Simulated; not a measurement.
# F6TiRb2K, BLYP: a self-consistent calculation at fixed positions

Program: an electronic-structure code (development build), plane waves with its own PAW datasets. The cell is a slab in vacuum. It was generated, and needn't be a real material.

## Input

Lengths are in Å, energies in eV and positions fractional. Keys for the starting density, mixing and convergence are left out.

```yaml
crystal:
  lattice:
    - [6.288428, 0.0, 0.0]
    - [3.101099, -5.415317, 0.0]
    - [0.0, 0.0, 21.2525329]
  atoms:
    - { symbol: F, position: [0.339936, 0.888183, 0.45474374] }
    - { symbol: F, position: [0.924827, 0.263726, 0.4527171] }
    - { symbol: F, position: [0.099545, 0.508568, 0.59343199] }
    - { symbol: F, position: [0.502327, 0.10169, 0.60004767] }
    - { symbol: F, position: [0.47343, 0.586882, 0.58669106] }
    - { symbol: F, position: [0.90599, 0.91604, 0.45967588] }
    - { symbol: Ti, position: [0.031415, 0.010327, 0.39995233], spin: 1.0 }
    - { symbol: Rb, position: [0.380957, 0.37141, 0.46909631] }
    - { symbol: Rb, position: [0.06037, 0.018384, 0.58724724] }
    - { symbol: K, position: [0.702125, 0.71335, 0.54088167] }
kpoints:
  mp_grid: { grid: [4, 4, 1], shift: [0.0, 0.5, 0.0] }
magnetization:
  spin_polarized: true
scf:
  occupations: { method: fermi_dirac }
hamiltonian:
  pseudopotentials: { kind: paw }
  xc: blyp
efield:
  axis: 3
  dipole_correction: true
  amplitude: 0.177
basis:
  ecutwfc: 420
```

## Result

- Free energy: -15478.0929 eV per cell, -1547.8093 eV per atom (its zero depends on the PAW datasets)
- Energy extrapolated to zero smearing: -15477.9818 eV per cell
- Valence electrons: 81
- k-points at the start of the run: 8
- Spin: collinear
- Total spin moment of the cell: about 1.0 μB

Electrons near each atom are the smooth valence density's integral over a sphere (radii in Å: F 0.96, Ti 1.40, Rb 1.40, K 1.40). The spheres may overlap, only waves up to 11 Å⁻¹ are summed, and the values aren't ionic charges. The spin moments are the program's own, from other spheres that don't overlap.

| Atom | Electrons | Spin moment, μB |
|---|---|---|
| F 1 | 6.66 | 0.02 |
| F 2 | 6.74 | 0.02 |
| F 3 | 6.54 | -0.32 |
| F 4 | 6.53 | -0.32 |
| F 5 | 6.62 | -0.18 |
| F 6 | 6.75 | 0.00 |
| Ti 7 | 11.82 | 0.72 |
| Rb 8 | 7.42 | 0.01 |
| Rb 9 | 7.44 | 0.00 |
| K 10 | 7.99 | -0.01 |

Long-wave Fourier components of the smooth valence density, as the integral over the cell of the density times exp(-iG·r), in electrons:

| h k l | d, Å | Re | Im |
|---|---|---|---|
| 0 0 1 | 21.253 | -71.8 | 4.22 |
| 0 0 2 | 10.626 | 47.8 | -6.14 |
| 0 0 3 | 7.084 | -17.9 | 4.02 |
| 1 0 0 | 5.457 | 8.64 | -5.85 |
| 1 1 0 | 5.419 | 11.3 | -3.67 |
| 0 1 0 | 5.415 | 13.3 | 1.65 |
| 0 0 4 | 5.313 | -8.28 | 2.32 |
| 1 0 1 | 5.285 | -6.42 | -4.03 |
| 1 0 -1 | 5.285 | -7.60 | 13.0 |
| 1 1 1 | 5.251 | -12.7 | -5.05 |
| 1 1 -1 | 5.251 | -6.18 | 12.1 |
| 0 1 1 | 5.248 | -13.2 | -10.0 |
| 0 1 -1 | 5.248 | -8.81 | 6.07 |
| 1 0 2 | 4.854 | 2.49 | 12.9 |

This state isn't known to be the ground state.
